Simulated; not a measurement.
# YbGe2Pd2, BLYP: a self-consistent calculation at fixed positions

Program: an electronic-structure code (development build), plane waves with its own PAW datasets. The cell is strained, with displaced atoms. It was generated, and needn't be a real material.

## Input

Lengths are in Å, energies in eV and positions fractional. Keys for the starting density, mixing and convergence are left out.

```yaml
crystal:
  lattice:
    - [0.060145, 4.292171, 0.000284]
    - [4.25446, 0.060145, -0.021652]
    - [2.182576, 2.175827, -4.931118]
  atoms:
    - { symbol: Yb, position: [0.010094, 0.018394, 0.005715] }
    - { symbol: Ge, position: [0.388747, 0.363879, 0.243062] }
    - { symbol: Ge, position: [0.607836, 0.61135, 0.755454] }
    - { symbol: Pd, position: [0.75302, 0.271307, 0.508928] }
    - { symbol: Pd, position: [0.27694, 0.74434, 0.514364] }
kpoints:
  mp_grid: { grid: [5, 5, 4], shift: [0.5, 0.0, 0.5] }
magnetization:
  spin_polarized: false
scf:
  occupations: { method: fermi_dirac, width: 0.0462 }
  lower_state_search: "off"
hamiltonian:
  pseudopotentials: { kind: paw }
  xc: blyp
basis:
  ecutwfc: 420
```

## Result

- Free energy: -36406.3090 eV per cell, -7281.2618 eV per atom (its zero depends on the PAW datasets)
- Energy extrapolated to zero smearing: -36406.2935 eV per cell
- Valence electrons: 88
- k-points at the start of the run: 50
- Spin: not polarised

Electrons near each atom are the smooth valence density's integral over a sphere (radii in Å: Yb 1.40, Ge 1.40, Pd 1.40). The spheres may overlap, only waves up to 11 Å⁻¹ are summed, and the values aren't ionic charges.

| Atom | Electrons |
|---|---|
| Yb 1 | 22.02 |
| Ge 2 | 13.28 |
| Ge 3 | 13.49 |
| Pd 4 | 17.59 |
| Pd 5 | 17.61 |

Long-wave Fourier components of the smooth valence density, as its integral over the cell times exp(-iG·r), in electrons:

| h k l | d, Å | Re | Im |
|---|---|---|---|
| 0 0 1 | 4.920 | -9.01 | 1.50 |
| 1 0 0 | 3.934 | -0.42 | -1.18 |
| 1 0 1 | 3.933 | 6.51 | -2.51 |
| 0 1 1 | 3.919 | 4.36 | -4.39 |
| 0 1 0 | 3.889 | 0.57 | -3.28 |
| 1 1 1 | 3.064 | 12.6 | 3.41 |
| 1 -1 0 | 2.979 | 12.6 | 0.60 |
| 0 1 2 | 2.610 | 25.3 | -1.59 |
| 1 1 2 | 2.609 | 33.9 | -9.71 |
| 1 0 -1 | 2.606 | 26.9 | -0.38 |
| 1 0 2 | 2.606 | 25.5 | -1.23 |
| 1 1 0 | 2.593 | 36.8 | -5.46 |
| 0 1 -1 | 2.585 | 28.8 | -0.28 |
| 1 -1 -1 | 2.557 | 37.0 | 1.71 |

This state isn't known to be the ground state.
